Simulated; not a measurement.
# BaYb2IrO5, PBE: a self-consistent calculation at fixed positions

Program: an electronic-structure code (development build), plane waves with its own PAW datasets. The cell is a known structure type with other elements put in, then strained and with its atoms displaced. It was generated, and needn't be a real material.

## Input

Lengths are in Å, energies in eV and positions fractional. Keys for the starting density, mixing and convergence are left out.

```yaml
crystal:
  lattice:
    - [0.005278, 5.82341, 0.000857]
    - [3.820744, 0.003464, 0.00136]
    - [1.911006, 2.912608, -5.6306]
  atoms:
    - { symbol: Ba, position: [0.471392, 0.508632, 0.982387] }
    - { symbol: Yb, position: [0.209124, 0.660171, 0.609693] }
    - { symbol: Yb, position: [0.789833, 0.305683, 0.375143] }
    - { symbol: Ir, position: [0.004893, 0.961552, 0.041663] }
    - { symbol: O, position: [0.427824, 0.140802, 0.701187] }
    - { symbol: O, position: [0.942865, 0.142955, 0.716438] }
    - { symbol: O, position: [0.617225, 0.892826, 0.292712] }
    - { symbol: O, position: [0.08589, 0.856465, 0.303887] }
    - { symbol: O, position: [0.004725, 0.499194, 0.979266] }
kpoints:
  mp_grid: { grid: [4, 5, 3], shift: [0.5, 0.0, 0.5] }
magnetization:
  spin_polarized: false
scf:
  occupations: { method: fermi_dirac }
  lower_state_search: "off"
hamiltonian:
  pseudopotentials: { kind: paw }
  xc: pbe
basis:
  ecutwfc: 420
```

## Result

- Free energy: -48317.9055 eV per cell, -5368.6562 eV per atom (its zero depends on the PAW datasets)
- Energy extrapolated to zero smearing: -48317.7185 eV per cell
- Valence electrons: 105
- k-points at the start of the run: 30
- Spin: not polarised

Electrons near each atom are the smooth valence density's integral over a sphere (radii in Å: Ba 1.40, Yb 1.40, Ir 1.40, O 0.95). The spheres may overlap, only waves up to 11 Å⁻¹ are summed, and the values aren't ionic charges.

| Atom | Electrons |
|---|---|
| Ba 1 | 7.43 |
| Yb 2 | 22.29 |
| Yb 3 | 22.42 |
| Ir 4 | 16.63 |
| O 5 | 5.65 |
| O 6 | 5.62 |
| O 7 | 5.68 |
| O 8 | 5.73 |
| O 9 | 5.92 |

Long-wave Fourier components of the smooth valence density, as its integral over the cell times exp(-iG·r), in electrons:

| h k l | d, Å | Re | Im |
|---|---|---|---|
| 0 0 1 | 5.632 | -11.0 | -3.48 |
| 1 0 0 | 5.173 | 24.1 | -1.34 |
| 1 0 1 | 5.172 | 32.7 | -4.31 |
| 0 1 0 | 3.619 | -0.96 | 0.49 |
| 0 1 1 | 3.618 | 2.70 | -3.43 |
| 1 1 1 | 3.197 | -21.7 | -5.94 |
| 1 -1 0 | 3.192 | -24.0 | 1.57 |
| 1 0 -1 | 3.156 | -18.6 | 3.05 |
| 1 0 2 | 3.155 | -23.3 | -8.33 |
| 2 0 1 | 2.912 | 31.2 | 4.73 |
| 0 0 2 | 2.816 | 3.58 | -1.98 |
| 1 1 0 | 2.781 | 30.7 | 6.38 |
| 1 1 2 | 2.780 | 29.0 | 2.00 |
| 1 -1 1 | 2.777 | 24.9 | -3.92 |

This state isn't known to be the ground state.
